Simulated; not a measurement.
# ErB6, PBE: a self-consistent calculation at fixed positions

Program: an electronic-structure code (development build), plane waves with its own PAW datasets. The cell is disordered. It was generated, and needn't be a real material.

## Input

Lengths are in Å, energies in eV and positions fractional. Keys for the starting density, mixing and convergence are left out.

```yaml
crystal:
  lattice:
    - [4.236464, -0.221265, 0.231209]
    - [0.487053, 4.539596, 1.182483]
    - [0.029847, 0.007369, 3.630278]
  atoms:
    - { symbol: Er, position: [0.935562, 0.301266, 0.392373] }
    - { symbol: B, position: [0.453975, 0.832074, 0.831387] }
    - { symbol: B, position: [0.977763, 0.851007, 0.954169] }
    - { symbol: B, position: [0.368573, 0.503469, 0.675058] }
    - { symbol: B, position: [0.27868, 0.856214, 0.311416] }
    - { symbol: B, position: [0.712918, 0.81301, 0.39813] }
    - { symbol: B, position: [0.550412, 0.162024, 0.977849] }
kpoints:
  mp_grid: { grid: [4, 4, 5], shift: [0.0, 0.5, 0.5] }
magnetization:
  spin_polarized: false
scf:
  occupations: { method: fermi_dirac }
  lower_state_search: "off"
hamiltonian:
  pseudopotentials: { kind: paw }
  xc: pbe
basis:
  ecutwfc: 420
```

## Result

- Free energy: -13016.7790 eV per cell, -1859.5399 eV per atom (its zero depends on the PAW datasets)
- Energy extrapolated to zero smearing: -13016.5454 eV per cell
- Valence electrons: 40
- k-points at the start of the run: 40
- Spin: not polarised

Electrons near each atom are the smooth valence density's integral over a sphere (radii in Å: Er 1.40, B 1.15). The spheres may overlap, only waves up to 11 Å⁻¹ are summed, and the values aren't ionic charges.

| Atom | Electrons |
|---|---|
| Er 1 | 20.27 |
| B 2 | 3.03 |
| B 3 | 2.74 |
| B 4 | 2.89 |
| B 5 | 3.05 |
| B 6 | 2.92 |
| B 7 | 2.89 |

Long-wave Fourier components of the smooth valence density, as its integral over the cell times exp(-iG·r), in electrons:

| h k l | d, Å | Re | Im |
|---|---|---|---|
| 0 1 0 | 4.556 | -2.30 | -11.7 |
| 1 0 0 | 4.234 | 12.0 | 5.69 |
| 0 0 1 | 3.508 | -11.1 | -8.87 |
| 0 1 1 | 3.193 | -2.76 | 11.6 |
| 1 1 0 | 3.186 | 1.91 | -13.5 |
| 1 -1 0 | 3.023 | -9.96 | 11.2 |
| 1 0 1 | 2.766 | -5.82 | -13.1 |
| 1 1 1 | 2.653 | -9.65 | 11.4 |
| 1 0 -1 | 2.641 | -13.3 | 4.94 |
| 0 1 -1 | 2.494 | 11.3 | 7.18 |
| 1 -1 -1 | 2.457 | 0.68 | -14.3 |
| 0 2 0 | 2.278 | -10.1 | 8.71 |
| 0 2 1 | 2.175 | 10.9 | 0.69 |
| 1 -1 1 | 2.154 | 9.55 | -2.65 |

This state isn't known to be the ground state.
